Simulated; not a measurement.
# La4Pb2Zn10, PBE: a self-consistent calculation at fixed positions

Program: an electronic-structure code (development build), plane waves with its own PAW datasets. The cell is disordered. It was generated, and needn't be a real material.

## Input

Lengths are in Å, energies in eV and positions fractional. Keys for the starting density, mixing and convergence are left out.

```yaml
crystal:
  lattice:
    - [7.974138, -0.593548, -0.985932]
    - [-0.106363, 7.137527, 0.969332]
    - [1.145034, 0.903843, 6.477729]
  atoms:
    - { symbol: La, position: [0.132777, 0.390357, 0.294635] }
    - { symbol: La, position: [0.626428, 0.132886, 0.005388] }
    - { symbol: La, position: [0.653923, 0.827331, 0.505496] }
    - { symbol: La, position: [0.347708, 0.457922, 0.774783] }
    - { symbol: Pb, position: [0.982201, 0.277162, 0.765247] }
    - { symbol: Pb, position: [0.882585, 0.886015, 0.856369] }
    - { symbol: Zn, position: [0.736635, 0.298699, 0.387428] }
    - { symbol: Zn, position: [0.505201, 0.447727, 0.184194] }
    - { symbol: Zn, position: [0.84498, 0.508797, 0.950835] }
    - { symbol: Zn, position: [0.03194, 0.685739, 0.618367] }
    - { symbol: Zn, position: [0.468884, 0.141101, 0.599981] }
    - { symbol: Zn, position: [0.163974, 0.026411, 0.631796] }
    - { symbol: Zn, position: [0.33962, 0.986526, 0.331804] }
    - { symbol: Zn, position: [0.178784, 0.779566, 0.972987] }
    - { symbol: Zn, position: [0.031421, 0.975898, 0.283734] }
    - { symbol: Zn, position: [0.876433, 0.668275, 0.241085] }
kpoints:
  mp_grid: { grid: [3, 3, 3], shift: [0.5, 0.0, 0.5] }
magnetization:
  spin_polarized: false
scf:
  occupations: { method: fermi_dirac }
  lower_state_search: "off"
hamiltonian:
  pseudopotentials: { kind: paw }
  xc: pbe
basis:
  ecutwfc: 420
```

## Result

- Free energy: -82001.1376 eV per cell, -5125.0711 eV per atom (its zero depends on the PAW datasets)
- Energy extrapolated to zero smearing: -82000.9746 eV per cell
- Valence electrons: 192
- k-points at the start of the run: 14
- Spin: not polarised

Electrons near each atom are the smooth valence density's integral over a sphere (radii in Å: La 1.40, Pb 1.40, Zn 1.40). The spheres may overlap, only waves up to 11 Å⁻¹ are summed, and the values aren't ionic charges.

| Atom | Electrons |
|---|---|
| La 1 | 8.28 |
| La 2 | 8.32 |
| La 3 | 8.29 |
| La 4 | 8.29 |
| Pb 5 | 12.33 |
| Pb 6 | 12.46 |
| Zn 7 | 11.24 |
| Zn 8 | 11.18 |
| Zn 9 | 11.44 |
| Zn 10 | 11.36 |
| Zn 11 | 11.39 |
| Zn 12 | 11.59 |
| Zn 13 | 11.31 |
| Zn 14 | 11.22 |
| Zn 15 | 11.29 |
| Zn 16 | 11.45 |

Long-wave Fourier components of the smooth valence density, as its integral over the cell times exp(-iG·r), in electrons:

| h k l | d, Å | Re | Im |
|---|---|---|---|
| 1 0 0 | 7.992 | 28.9 | 2.50 |
| 0 1 0 | 6.899 | 9.18 | -1.35 |
| 0 0 1 | 6.389 | -6.56 | 0.23 |
| 1 -1 0 | 5.561 | -2.20 | -41.2 |
| 0 1 1 | 5.482 | -18.2 | 15.6 |
| 1 0 1 | 5.174 | 14.1 | 23.3 |
| 1 1 0 | 4.939 | 2.21 | 9.69 |
| 1 0 -1 | 4.825 | 1.13 | -3.30 |
| 1 -1 -1 | 4.593 | 13.7 | 6.62 |
| 1 1 1 | 4.452 | 6.43 | 3.60 |
| 0 1 -1 | 4.162 | -20.5 | 4.57 |
| 2 0 0 | 3.996 | 14.0 | 5.18 |
| 1 -1 1 | 3.885 | -12.3 | 0.60 |
| 2 -1 0 | 3.652 | 3.01 | -7.20 |

This state isn't known to be the ground state.
